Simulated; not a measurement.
# Sc3Ag3Sn3, PBE: a self-consistent calculation at fixed positions

Program: an electronic-structure code (development build), plane waves with its own PAW datasets. The cell is disordered. It was generated, and needn't be a real material.

## Input

Lengths are in Å, energies in eV and positions fractional. Keys for the starting density, mixing and convergence are left out.

```yaml
crystal:
  lattice:
    - [6.101649, -0.577996, 0.626809]
    - [-0.011817, 5.846933, -0.249924]
    - [-0.165602, -0.50784, 6.070134]
  atoms:
    - { symbol: Sc, position: [0.890331, 0.156301, 0.747126] }
    - { symbol: Sc, position: [0.541073, 0.244009, 0.188668] }
    - { symbol: Sc, position: [0.297004, 0.888463, 0.493582] }
    - { symbol: Ag, position: [0.418686, 0.343371, 0.746081] }
    - { symbol: Ag, position: [0.13988, 0.513107, 0.15255] }
    - { symbol: Ag, position: [0.010182, 0.044169, 0.183108] }
    - { symbol: Sn, position: [0.720597, 0.707777, 0.352334] }
    - { symbol: Sn, position: [0.917682, 0.656224, 0.730497] }
    - { symbol: Sn, position: [0.438243, 0.803369, 0.92288] }
kpoints:
  mp_grid: { grid: [3, 3, 3], shift: [0.5, 0.5, 0.0] }
magnetization:
  spin_polarized: false
scf:
  occupations: { method: fermi_dirac }
  lower_state_search: "off"
hamiltonian:
  pseudopotentials: { kind: paw }
  xc: pbe
basis:
  ecutwfc: 420
```

## Result

- Free energy: -47251.9296 eV per cell, -5250.2144 eV per atom (its zero depends on the PAW datasets)
- Energy extrapolated to zero smearing: -47251.7991 eV per cell
- Valence electrons: 132
- k-points at the start of the run: 14
- Spin: not polarised

Electrons near each atom are the smooth valence density's integral over a sphere (radii in Å: Sc 1.40, Ag 1.40, Sn 1.40). The spheres may overlap, only waves up to 11 Å⁻¹ are summed, and the values aren't ionic charges.

| Atom | Electrons |
|---|---|
| Sc 1 | 9.38 |
| Sc 2 | 9.40 |
| Sc 3 | 9.50 |
| Ag 4 | 18.03 |
| Ag 5 | 18.04 |
| Ag 6 | 18.06 |
| Sn 7 | 12.33 |
| Sn 8 | 12.32 |
| Sn 9 | 12.28 |

Long-wave Fourier components of the smooth valence density, as the integral over the cell of the density times exp(-iG·r), in electrons:

| h k l | d, Å | Re | Im |
|---|---|---|---|
| 1 0 0 | 6.115 | 5.60 | -10.0 |
| 0 0 1 | 6.030 | 12.3 | -4.26 |
| 0 1 0 | 5.782 | -3.26 | 4.23 |
| 1 0 1 | 4.454 | 1.38 | -25.1 |
| 0 1 -1 | 4.445 | -7.63 | 0.33 |
| 1 -1 0 | 4.405 | 10.9 | -0.29 |
| 1 0 -1 | 4.150 | 4.68 | 7.03 |
| 1 1 0 | 4.023 | 1.18 | 10.4 |
| 0 1 1 | 3.946 | 1.10 | -14.1 |
| 1 -1 1 | 3.824 | 3.09 | 15.1 |
| 1 1 -1 | 3.404 | 8.45 | 7.58 |
| 1 -1 -1 | 3.340 | -14.8 | 16.8 |
| 1 1 1 | 3.292 | 0.98 | 6.45 |
| 2 0 0 | 3.057 | 20.9 | 13.3 |

This state isn't known to be the ground state.
